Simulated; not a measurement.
# Tb3InN, PBE +U: a self-consistent calculation at fixed positions

Program: an electronic-structure code (development build), plane waves with its own PAW datasets. The cell is strained, with displaced atoms. It was generated, and needn't be a real material.

## Input

Lengths are in Å, energies in eV and positions fractional. Keys for the starting density, mixing and convergence are left out.

```yaml
crystal:
  lattice:
    - [4.879044, 0.042116, 0.06081]
    - [0.042116, 4.729618, 0.047911]
    - [0.06081, 0.047911, 4.957378]
  atoms:
    - { symbol: Tb, position: [0.504029, 0.486278, 0.97965] }
    - { symbol: Tb, position: [0.993769, 0.475791, 0.501485] }
    - { symbol: Tb, position: [0.487402, 0.999896, 0.514033] }
    - { symbol: In, position: [0.01453, 0.003755, 0.014844] }
    - { symbol: "N", position: [0.49289, 0.5005, 0.505311] }
kpoints:
  mp_grid: { grid: [4, 4, 4], shift: [0.0, 0.5, 0.0] }
magnetization:
  spin_polarized: true
scf:
  occupations: { method: gaussian, width: 0.0406 }
hamiltonian:
  pseudopotentials: { kind: paw }
  xc: pbe
  hubbard:
    projectors: all-electron-ortho-atomic
    sites: [{ species: Tb, l: f, u_eff: 6.07 }]
basis:
  ecutwfc: 420
```

## Result

- Free energy: -35816.5100 eV per cell, -7163.3020 eV per atom (its zero depends on the PAW datasets)
- Energy extrapolated to zero smearing: -35816.5092 eV per cell
- Valence electrons: 75
- k-points at the start of the run: 32
- Spin: collinear
- Total spin moment of the cell: about 18.4 μB

Electrons near each atom are the smooth valence density's integral over a sphere (radii in Å: Tb 1.40, In 1.40, N 1.02). The spheres may overlap, only waves up to 11 Å⁻¹ are summed, and the values aren't ionic charges. The spin moments are the program's own, from other spheres that don't overlap.

| Atom | Electrons | Spin moment, μB |
|---|---|---|
| Tb 1 | 16.77 | 5.96 |
| Tb 2 | 16.77 | 5.99 |
| Tb 3 | 16.83 | 5.97 |
| In 4 | 11.54 | -0.08 |
| N 5 | 4.86 | -0.10 |

Long-wave Fourier components of the smooth valence density, as its integral over the cell times exp(-iG·r), in electrons:

| h k l | d, Å | Re | Im |
|---|---|---|---|
| 0 0 1 | 4.955 | -9.33 | 2.62 |
| 1 0 0 | 4.877 | -9.17 | -1.38 |
| 0 1 0 | 4.728 | -8.85 | -3.80 |
| 1 0 1 | 3.519 | -0.34 | -3.36 |
| 0 1 1 | 3.455 | -0.17 | -0.93 |
| 1 0 -1 | 3.434 | -0.32 | 3.74 |
| 1 1 0 | 3.425 | -0.15 | -3.44 |
| 0 1 -1 | 3.388 | -0.47 | 2.13 |
| 1 -1 0 | 3.366 | -0.34 | -1.34 |
| 1 1 1 | 2.859 | 36.4 | 2.46 |
| 1 -1 1 | 2.788 | 36.0 | -2.40 |
| 1 -1 -1 | 2.781 | 35.5 | -1.97 |
| 1 1 -1 | 2.777 | 35.6 | 2.82 |
| 0 0 2 | 2.478 | 37.6 | -0.80 |

This state isn't known to be the ground state. An open f shell has many self-consistent states, and a run often ends in a higher one.
